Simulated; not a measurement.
# P2Ag2K4, a composed functional: a self-consistent calculation at fixed positions

Program: an electronic-structure code (development build), plane waves with its own PAW datasets. The cell is strained, with displaced atoms. It was generated, and needn't be a real material.

## Input

Lengths are in Å, energies in eV and positions fractional. Keys for the starting density, mixing and convergence are left out.

```yaml
crystal:
  lattice:
    - [4.845064, 3.80938, -0.002971]
    - [4.849143, -3.814582, 0.024865]
    - [-0.013306, 0.021576, -5.890588]
  atoms:
    - { symbol: P, position: [0.247738, 0.753419, 0.795308] }
    - { symbol: P, position: [0.718365, 0.214613, 0.228275] }
    - { symbol: Ag, position: [0.471532, 0.504969, 0.023913] }
    - { symbol: Ag, position: [0.514825, 0.560139, 0.5057] }
    - { symbol: K, position: [0.748484, 0.933496, 0.736983] }
    - { symbol: K, position: [0.264476, 0.044538, 0.315542] }
    - { symbol: K, position: [0.96537, 0.688532, 0.275332] }
    - { symbol: K, position: [0.035294, 0.344524, 0.774518] }
kpoints:
  mp_grid: { grid: [3, 3, 3], shift: [0.0, 0.0, 0.5] }
magnetization:
  spin_polarized: false
scf:
  occupations: { method: fermi_dirac, width: 0.1006 }
  lower_state_search: "off"
hamiltonian:
  pseudopotentials: { kind: paw }
  xc: { exchange: { pbe: 0.6, slater: 0.4 }, correlation: lyp }
basis:
  ecutwfc: 420
```

## Result

- Free energy: -22562.7714 eV per cell, -2820.3464 eV per atom (its zero depends on the PAW datasets)
- Energy extrapolated to zero smearing: -22562.7710 eV per cell
- Valence electrons: 84
- k-points at the start of the run: 14
- Spin: not polarised

Electrons near each atom are the smooth valence density's integral over a sphere (radii in Å: P 1.39, Ag 1.40, K 1.40). The spheres may overlap, only waves up to 11 Å⁻¹ are summed, and the values aren't ionic charges.

| Atom | Electrons |
|---|---|
| P 1 | 4.61 |
| P 2 | 4.38 |
| Ag 3 | 18.28 |
| Ag 4 | 18.07 |
| K 5 | 7.87 |
| K 6 | 7.86 |
| K 7 | 7.87 |
| K 8 | 7.86 |

Long-wave Fourier components of the smooth valence density, as the integral over the cell of the density times exp(-iG·r), in electrons:

| h k l | d, Å | Re | Im |
|---|---|---|---|
| 0 1 0 | 5.996 | -24.7 | 8.58 |
| 1 0 0 | 5.990 | -20.6 | -1.51 |
| 0 0 1 | 5.890 | -2.08 | -1.46 |
| 1 1 0 | 4.847 | 22.9 | -2.72 |
| 0 1 -1 | 4.220 | -4.50 | -6.18 |
| 1 0 1 | 4.206 | -3.29 | -0.16 |
| 1 0 -1 | 4.194 | 4.31 | -5.87 |
| 0 1 1 | 4.184 | -3.20 | -5.80 |
| 1 -1 0 | 3.812 | 22.8 | 6.42 |
| 1 1 -1 | 3.751 | 3.28 | 12.1 |
| 1 1 1 | 3.735 | 3.25 | 6.21 |
| 1 -1 1 | 3.211 | -20.7 | 1.03 |
| 1 -1 -1 | 3.190 | 17.7 | 3.54 |
| 0 2 0 | 2.998 | 20.5 | -7.97 |

This state isn't known to be the ground state.
